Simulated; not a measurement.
# Cd2I4, a composed functional: a self-consistent calculation at fixed positions

Program: an electronic-structure code (development build), plane waves with its own PAW datasets. The cell is strained, with displaced atoms. It was generated, and needn't be a real material.

## Input

Lengths are in Å, energies in eV and positions fractional. Keys for the starting density, mixing and convergence are left out.

```yaml
crystal:
  lattice:
    - [6.548754, 3.812395, -0.025718]
    - [-2.139479, 3.737156, 0.002087]
    - [2.182169, 3.765698, 6.995562]
  atoms:
    - { symbol: Cd, position: [0.026778, 0.966857, 0.038439] }
    - { symbol: Cd, position: [0.517729, 0.542606, 0.972341] }
    - { symbol: I, position: [0.054306, 0.313277, 0.23272] }
    - { symbol: I, position: [0.518081, 0.857212, 0.272672] }
    - { symbol: I, position: [0.460443, 0.110005, 0.748087] }
    - { symbol: I, position: [0.994145, 0.629486, 0.729293] }
kpoints:
  mp_grid: { grid: [3, 5, 3], shift: [0.5, 0.5, 0.5] }
magnetization:
  spin_polarized: false
scf:
  occupations: { method: fermi_dirac }
  lower_state_search: "off"
hamiltonian:
  pseudopotentials: { kind: paw }
  xc: { exchange: r2scan, correlation: pbe }
basis:
  ecutwfc: 500
```

## Result

- Free energy: -46649.7461 eV per cell, -7774.9577 eV per atom (its zero depends on the PAW datasets)
- Energy extrapolated to zero smearing: -46649.7461 eV per cell
- Valence electrons: 108
- k-points at the start of the run: 23
- Spin: not polarised

Electrons near each atom are the smooth valence density's integral over a sphere (radii in Å: Cd 1.40, I 1.40). The spheres may overlap, only waves up to 11 Å⁻¹ are summed, and the values aren't ionic charges.

| Atom | Electrons |
|---|---|
| Cd 1 | 18.60 |
| Cd 2 | 18.45 |
| I 3 | 15.18 |
| I 4 | 15.06 |
| I 5 | 15.11 |
| I 6 | 15.06 |

Long-wave Fourier components of the smooth valence density, as its integral over the cell times exp(-iG·r), in electrons:

| h k l | d, Å | Re | Im |
|---|---|---|---|
| 0 0 1 | 7.007 | 33.0 | -1.04 |
| 1 0 0 | 6.684 | -0.47 | -7.47 |
| 1 0 1 | 6.646 | 0.26 | -7.91 |
| 0 1 1 | 4.117 | -3.44 | -4.64 |
| 0 1 0 | 4.115 | 4.27 | 6.81 |
| 1 0 -1 | 3.989 | 2.25 | 3.84 |
| 1 0 2 | 3.965 | -3.51 | -16.7 |
| 2 0 1 | 3.789 | 8.81 | -8.10 |
| 1 1 1 | 3.756 | 0.67 | -9.94 |
| 1 -1 0 | 3.732 | 7.11 | 0.23 |
| 0 0 2 | 3.504 | -17.8 | -4.28 |
| 2 0 0 | 3.342 | 67.4 | -11.3 |
| 2 0 2 | 3.323 | -15.5 | -7.45 |
| 1 1 0 | 3.314 | -5.49 | -8.24 |

This state isn't known to be the ground state.
